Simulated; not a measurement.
# RuLi, a composed functional: a self-consistent calculation at fixed positions

Program: an electronic-structure code (development build), plane waves with its own PAW datasets. The cell is a known structure type with other elements put in, at an estimated volume. It was generated, and needn't be a real material.

## Input

Lengths are in Å, energies in eV and positions fractional. Keys for the starting density, mixing and convergence are left out.

```yaml
crystal:
  lattice:
    - [0.0, 2.28717657, 2.28717657]
    - [2.28717657, 0.0, 2.28717657]
    - [2.28717657, 2.28717657, 0.0]
  atoms:
    - { symbol: Ru, position: [0.0, 0.0, 0.0] }
    - { symbol: Li, position: [0.5, 0.5, 0.5] }
kpoints:
  mp_grid: { grid: [7, 7, 7], shift: [0.0, 0.0, 0.0] }
magnetization:
  spin_polarized: false
scf:
  occupations: { method: fermi_dirac }
  lower_state_search: "off"
hamiltonian:
  pseudopotentials: { kind: paw }
  xc: { exchange: { b88: 0.87, rpw86: 0.13 }, correlation: pbe }
basis:
  ecutwfc: 420
```

## Result

- Free energy: -6101.7635 eV per cell, -3050.8817 eV per atom (its zero depends on the PAW datasets)
- Energy extrapolated to zero smearing: -6101.7418 eV per cell
- Valence electrons: 19
- k-points at the start of the run: 20
- Spin: not polarised

Electrons near each atom are the smooth valence density's integral over a sphere (radii in Å: Ru 1.40, Li 1.40). The spheres may overlap, only waves up to 11 Å⁻¹ are summed, and the values aren't ionic charges.

| Atom | Electrons |
|---|---|
| Ru 1 | 14.95 |
| Li 2 | 4.37 |

Long-wave Fourier components of the smooth valence density, as its integral over the cell times exp(-iG·r), in electrons:

| h k l | d, Å | Re | Im |
|---|---|---|---|
| 0 0 1 | 2.641 | 6.69 | 0.00 |
| 0 1 0 | 2.641 | 6.69 | 0.00 |
| 1 0 0 | 2.641 | 6.69 | 0.00 |
| 1 1 1 | 2.641 | 6.69 | 0.00 |
| 0 1 1 | 2.287 | 8.69 | 0.00 |
| 1 0 1 | 2.287 | 8.69 | 0.00 |
| 1 1 0 | 2.287 | 8.69 | 0.00 |
| 1 2 1 | 1.617 | 5.08 | 0.00 |
| 2 1 1 | 1.617 | 5.08 | 0.00 |
| 0 1 -1 | 1.617 | 5.08 | 0.00 |
| 1 0 -1 | 1.617 | 5.08 | 0.00 |
| 1 1 2 | 1.617 | 5.08 | 0.00 |
| 1 -1 0 | 1.617 | 5.08 | 0.00 |
| 1 1 -1 | 1.379 | 1.32 | 0.00 |

This state isn't known to be the ground state.
